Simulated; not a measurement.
# Sr4Mg2Al5Bi, a composed functional: a self-consistent calculation at fixed positions

Program: an electronic-structure code (development build), plane waves with its own PAW datasets. The cell is a crystal's, with a point defect. It was generated, and needn't be a real material.

## Input

Lengths are in Å, energies in eV and positions fractional. Keys for the starting density, mixing and convergence are left out.

```yaml
crystal:
  lattice:
    - [6.602475, 0.101691, 0.170989]
    - [-3.21317, 5.62112, -0.146163]
    - [0.272191, -0.111516, 10.678783]
  atoms:
    - { symbol: Sr, position: [0.350351, 0.689141, 0.07509] }
    - { symbol: Sr, position: [0.669972, 0.321002, 0.579072] }
    - { symbol: Sr, position: [0.342654, 0.671984, 0.45981] }
    - { symbol: Sr, position: [0.674209, 0.345739, 0.943748] }
    - { symbol: Mg, position: [0.967571, 0.971781, 0.994044] }
    - { symbol: Mg, position: [0.021904, 0.051864, 0.497199] }
    - { symbol: Al, position: [0.874861, 0.652026, 0.267795] }
    - { symbol: Al, position: [0.203779, 0.840201, 0.761804] }
    - { symbol: Al, position: [0.353011, 0.158776, 0.243458] }
    - { symbol: Al, position: [0.179118, 0.343104, 0.751198] }
    - { symbol: Al, position: [0.840139, 0.194451, 0.263233] }
    - { symbol: Bi, position: [0.675507, 0.836747, 0.7399] }
kpoints:
  mp_grid: { grid: [3, 3, 2], shift: [0.0, 0.5, 0.0] }
magnetization:
  spin_polarized: false
scf:
  occupations: { method: fermi_dirac, width: 0.0176 }
  lower_state_search: "off"
hamiltonian:
  pseudopotentials: { kind: paw }
  xc:
    exchange: { pbe: { weight: 1.0, kappa: 0.635, mu: 0.1767 } }
    correlation: lda
basis:
  ecutwfc: 420
```

## Result

- Free energy: -33226.8577 eV per cell, -2768.9048 eV per atom (its zero depends on the PAW datasets)
- Energy extrapolated to zero smearing: -33226.8517 eV per cell
- Valence electrons: 90
- k-points at the start of the run: 10
- Spin: not polarised

Electrons near each atom are the smooth valence density's integral over a sphere (radii in Å: Sr 1.40, Mg 1.40, Al 1.40, Bi 1.40). The spheres may overlap, only waves up to 11 Å⁻¹ are summed, and the values aren't ionic charges.

| Atom | Electrons |
|---|---|
| Sr 1 | 7.98 |
| Sr 2 | 7.99 |
| Sr 3 | 7.99 |
| Sr 4 | 7.98 |
| Mg 5 | 8.77 |
| Mg 6 | 8.79 |
| Al 7 | 1.75 |
| Al 8 | 1.78 |
| Al 9 | 1.72 |
| Al 10 | 1.75 |
| Al 11 | 1.75 |
| Bi 12 | 12.90 |

Long-wave Fourier components of the smooth valence density, as its integral over the cell times exp(-iG·r), in electrons:

| h k l | d, Å | Re | Im |
|---|---|---|---|
| 0 0 1 | 10.666 | -1.27 | 12.8 |
| 1 0 0 | 5.780 | -1.28 | 10.3 |
| 0 1 0 | 5.669 | 10.0 | 8.08 |
| 1 -1 0 | 5.623 | 7.85 | 10.5 |
| 0 0 2 | 5.333 | 16.7 | -3.53 |
| 1 0 1 | 5.156 | -15.2 | -1.98 |
| 1 -1 1 | 5.091 | -2.66 | 2.12 |
| 0 1 -1 | 5.053 | 2.07 | -1.27 |
| 1 0 -1 | 5.011 | 15.2 | 7.71 |
| 0 1 1 | 4.960 | -2.22 | 8.43 |
| 1 -1 -1 | 4.864 | 2.91 | -9.15 |
| 1 0 2 | 3.988 | 10.3 | -3.71 |
| 1 -1 2 | 3.981 | 4.22 | -2.45 |
| 0 1 -2 | 3.928 | 0.50 | -8.04 |

This state isn't known to be the ground state.
